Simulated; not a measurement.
# Li4Ag2S8Nb2, r2SCAN: a self-consistent calculation at fixed positions

Program: an electronic-structure code (development build), plane waves with its own PAW datasets. The cell is a known structure type with other elements put in, at an estimated volume. It was generated, and needn't be a real material.

## Input

Lengths are in Å, energies in eV and positions fractional. Keys for the starting density, mixing and convergence are left out.

```yaml
crystal:
  lattice:
    - [-5.30422631, 0.0, 0.0]
    - [2.65211315, 0.0, 10.15679044]
    - [2.65211315, 5.92094475, 0.0]
  atoms:
    - { symbol: Li, position: [0.55557, 0.11114, 0.75] }
    - { symbol: Li, position: [0.19443, 0.38886, 0.75] }
    - { symbol: Li, position: [0.44443, 0.88886, 0.25] }
    - { symbol: Li, position: [0.80557, 0.61114, 0.25] }
    - { symbol: Ag, position: [0.875, 0.75, 0.75] }
    - { symbol: Ag, position: [0.125, 0.25, 0.25] }
    - { symbol: S, position: [0.24972, 0.13322, 0.04302] }
    - { symbol: S, position: [0.8835, 0.13322, 0.45698] }
    - { symbol: S, position: [0.57348, 0.36678, 0.45698] }
    - { symbol: S, position: [0.7933, 0.36678, 0.04302] }
    - { symbol: S, position: [0.75028, 0.86678, 0.95698] }
    - { symbol: S, position: [0.1165, 0.86678, 0.54302] }
    - { symbol: S, position: [0.42652, 0.63322, 0.54302] }
    - { symbol: S, position: [0.2067, 0.63322, 0.95698] }
    - { symbol: Nb, position: [0.375, 0.75, 0.75] }
    - { symbol: Nb, position: [0.625, 0.25, 0.25] }
kpoints:
  mp_grid: { grid: [4, 2, 3], shift: [0.0, 0.5, 0.5] }
magnetization:
  spin_polarized: false
scf:
  occupations: { method: fermi_dirac }
  lower_state_search: "off"
hamiltonian:
  pseudopotentials: { kind: paw }
  xc: r2scan
basis:
  ecutwfc: 500
```

## Result

- Free energy: -32407.7915 eV per cell, -2025.4870 eV per atom (its zero depends on the PAW datasets)
- Energy extrapolated to zero smearing: -32407.7915 eV per cell
- Valence electrons: 124
- k-points at the start of the run: 12
- Spin: not polarised

Electrons near each atom are the smooth valence density's integral over a sphere (radii in Å: Li 1.40, Ag 1.40, S 1.32, Nb 1.40). The spheres may overlap, only waves up to 11 Å⁻¹ are summed, and the values aren't ionic charges.

| Atom | Electrons |
|---|---|
| Li 1 | 2.23 |
| Li 2 | 2.23 |
| Li 3 | 2.23 |
| Li 4 | 2.23 |
| Ag 5 | 18.76 |
| Ag 6 | 18.76 |
| S 7 | 5.83 |
| S 8 | 5.83 |
| S 9 | 5.83 |
| S 10 | 5.83 |
| S 11 | 5.83 |
| S 12 | 5.83 |
| S 13 | 5.83 |
| S 14 | 5.83 |
| Nb 15 | 13.06 |
| Nb 16 | 13.06 |

Long-wave Fourier components of the smooth valence density, as its integral over the cell times exp(-iG·r), in electrons:

| h k l | d, Å | Re | Im |
|---|---|---|---|
| 0 1 1 | 5.115 | -54.3 | 0.00 |
| 0 1 -1 | 5.115 | 54.3 | 0.00 |
| 0 2 0 | 5.078 | -54.8 | 0.00 |
| 1 0 -1 | 4.709 | 7.07 | 0.00 |
| 1 -1 -1 | 4.709 | -7.07 | 0.00 |
| 1 0 0 | 4.709 | 7.07 | 0.00 |
| 1 -1 0 | 4.709 | 7.07 | 0.00 |
| 1 1 -1 | 3.938 | 0.77 | 0.00 |
| 1 -2 -1 | 3.938 | -0.77 | 0.00 |
| 1 1 0 | 3.938 | -0.77 | 0.00 |
| 1 -2 0 | 3.938 | -0.77 | 0.00 |
| 1 0 -2 | 3.129 | -2.16 | 0.00 |
| 1 0 1 | 3.129 | -2.16 | 0.00 |
| 1 -1 1 | 3.129 | 2.16 | 0.00 |

This state isn't known to be the ground state.
